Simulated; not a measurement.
# Co10Dy2, PBEsol +U: a self-consistent calculation at fixed positions

Program: an electronic-structure code (development build), plane waves with its own PAW datasets. The cell matches entry 1525429 of the Crystallography Open Database, at 1.021 times its volume per atom.

## Input

Lengths are in Å, energies in eV and positions fractional. Keys for the starting density, mixing and convergence are left out.

```yaml
crystal:
  lattice:
    - [9.86152281, 0.0, 0.0]
    - [-2.4653807, 4.27016826, 0.0]
    - [0.0, 0.0, 4.03462548]
  atoms:
    - { symbol: Co, position: [0.25, 0.0, 0.5], spin: 3.0 }
    - { symbol: Co, position: [0.75, 0.0, 0.5], spin: 3.0 }
    - { symbol: Co, position: [0.25, 0.5, 0.5], spin: 3.0 }
    - { symbol: Co, position: [0.75, 0.5, 0.5], spin: 3.0 }
    - { symbol: Co, position: [0.0, 0.5, 0.5], spin: 3.0 }
    - { symbol: Co, position: [0.5, 0.5, 0.5], spin: 3.0 }
    - { symbol: Co, position: [0.16665, 0.6667, 0.0], spin: 3.0 }
    - { symbol: Co, position: [0.66665, 0.6667, 0.0], spin: 3.0 }
    - { symbol: Co, position: [0.3333, 0.3333, 0.0], spin: 3.0 }
    - { symbol: Co, position: [0.8333, 0.3333, 0.0], spin: 3.0 }
    - { symbol: Dy, position: [0.0, 0.0, 0.0], spin: 5.0 }
    - { symbol: Dy, position: [0.5, 0.0, 0.0], spin: 5.0 }
kpoints:
  mp_grid: { grid: [2, 4, 5], shift: [0.0, 0.0, 0.5] }
magnetization:
  spin_polarized: true
scf:
  occupations: { method: fermi_dirac }
hamiltonian:
  pseudopotentials: { kind: paw }
  xc: pbesol
  hubbard:
    projectors: all-electron-ortho-atomic
    sites:
      - { species: Co, l: d, u_eff: 3.42 }
      - { species: Dy, l: f, u_eff: 4.42 }
basis:
  ecutwfc: 420
```

## Result

- Free energy: -71900.3498 eV per cell, -5991.6958 eV per atom (its zero depends on the PAW datasets)
- Energy extrapolated to zero smearing: -71900.2478 eV per cell
- Valence electrons: 210
- k-points at the start of the run: 22 (the crystal's symmetry wasn't imposed)
- Spin: collinear

Electrons near each atom are the smooth valence density's integral over a sphere (radii in Å: Co 1.39, Dy 1.40). The spheres may overlap, only waves up to 11 Å⁻¹ are summed, and the values aren't ionic charges. The spin moments are the program's own, from other spheres that don't overlap.

| Atom | Electrons | Spin moment, μB |
|---|---|---|
| Co 1 | 16.83 | 1.80 |
| Co 2 | 16.83 | 1.80 |
| Co 3 | 16.83 | 1.79 |
| Co 4 | 16.83 | 1.79 |
| Co 5 | 16.84 | 1.80 |
| Co 6 | 16.84 | 1.80 |
| Co 7 | 16.86 | 1.72 |
| Co 8 | 16.86 | 1.72 |
| Co 9 | 16.86 | 1.72 |
| Co 10 | 16.86 | 1.72 |
| Dy 11 | 17.79 | -5.27 |
| Dy 12 | 17.79 | -5.27 |

Long-wave Fourier components of the smooth valence density, as its integral over the cell times exp(-iG·r), in electrons:

| h k l | d, Å | Re | Im |
|---|---|---|---|
| 0 1 0 | 4.270 | -27.4 | 0.00 |
| 2 0 0 | 4.270 | -27.3 | -0.01 |
| 2 -1 0 | 4.270 | -27.4 | -0.01 |
| 0 0 1 | 4.035 | 1.61 | 0.00 |
| 0 1 1 | 2.933 | 24.6 | 0.00 |
| 0 1 -1 | 2.933 | 24.6 | 0.00 |
| 2 0 1 | 2.933 | 24.5 | -0.01 |
| 2 0 -1 | 2.933 | 24.5 | -0.01 |
| 2 -1 1 | 2.933 | 24.6 | -0.01 |
| 2 -1 -1 | 2.933 | 24.6 | -0.01 |
| 2 1 0 | 2.465 | 43.7 | 0.01 |
| 2 -2 0 | 2.465 | 43.4 | 0.01 |
| 4 -1 0 | 2.465 | 43.7 | 0.03 |
| 0 2 0 | 2.135 | 58.6 | 0.00 |

A later search on this cell and these settings reached a lower state, so the state above isn't the ground state. An open f shell has many self-consistent states, and a run often ends in a higher one.
